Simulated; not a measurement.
# As4Zn4Yb, PBE: a self-consistent calculation at fixed positions

Program: an electronic-structure code (development build), plane waves with its own PAW datasets. The cell is a crystal's, with a point defect. It was generated, and needn't be a real material.

## Input

Lengths are in Å, energies in eV and positions fractional. Keys for the starting density, mixing and convergence are left out.

```yaml
crystal:
  lattice:
    - [6.445521, 3.817286, 0.169633]
    - [-2.116303, 3.761506, 0.023837]
    - [0.120128, 0.114713, 6.897065]
  atoms:
    - { symbol: As, position: [0.169196, 0.495077, 0.265578] }
    - { symbol: As, position: [0.661781, 0.010606, 0.264301] }
    - { symbol: As, position: [0.326611, 0.996822, 0.734495] }
    - { symbol: As, position: [0.832871, 0.495687, 0.740897] }
    - { symbol: Zn, position: [0.168638, 0.49175, 0.618312] }
    - { symbol: Zn, position: [0.671026, 0.991983, 0.617948] }
    - { symbol: Zn, position: [0.327894, 0.984102, 0.376737] }
    - { symbol: Zn, position: [0.834998, 0.511324, 0.381989] }
    - { symbol: Yb, position: [0.499293, 0.511154, 0.996866] }
kpoints:
  mp_grid: { grid: [3, 4, 3], shift: [0.5, 0.5, 0.0] }
magnetization:
  spin_polarized: false
scf:
  occupations: { method: fermi_dirac }
  lower_state_search: "off"
hamiltonian:
  pseudopotentials: { kind: paw }
  xc: pbe
basis:
  ecutwfc: 420
```

## Result

- Free energy: -46498.1757 eV per cell, -5166.4640 eV per atom (its zero depends on the PAW datasets)
- Energy extrapolated to zero smearing: -46498.0493 eV per cell
- Valence electrons: 132
- k-points at the start of the run: 18
- Spin: not polarised

Electrons near each atom are the smooth valence density's integral over a sphere (radii in Å: As 1.40, Zn 1.40, Yb 1.40). The spheres may overlap, only waves up to 11 Å⁻¹ are summed, and the values aren't ionic charges.

| Atom | Electrons |
|---|---|
| As 1 | 14.07 |
| As 2 | 14.08 |
| As 3 | 14.08 |
| As 4 | 14.03 |
| Zn 5 | 11.24 |
| Zn 6 | 11.24 |
| Zn 7 | 11.28 |
| Zn 8 | 11.19 |
| Yb 9 | 21.91 |

Long-wave Fourier components of the smooth valence density, as its integral over the cell times exp(-iG·r), in electrons:

| h k l | d, Å | Re | Im |
|---|---|---|---|
| 1 0 0 | 7.483 | -21.6 | -0.85 |
| 0 0 1 | 6.891 | -15.1 | 0.21 |
| 1 0 1 | 5.189 | -21.3 | 0.92 |
| 1 0 -1 | 4.957 | -19.9 | -0.13 |
| 0 1 0 | 4.315 | -19.3 | 1.76 |
| 1 1 0 | 3.774 | -22.2 | -2.04 |
| 2 0 0 | 3.742 | -24.8 | -0.40 |
| 1 -1 0 | 3.703 | -22.5 | 1.71 |
| 0 1 1 | 3.674 | -18.2 | -0.36 |
| 0 1 -1 | 3.640 | -18.2 | 0.83 |
| 0 0 2 | 3.446 | -22.9 | 1.44 |
| 1 1 1 | 3.356 | 49.1 | -0.84 |
| 2 0 1 | 3.353 | 16.8 | -0.26 |
| 1 -1 1 | 3.281 | 46.3 | 2.00 |

This state isn't known to be the ground state.
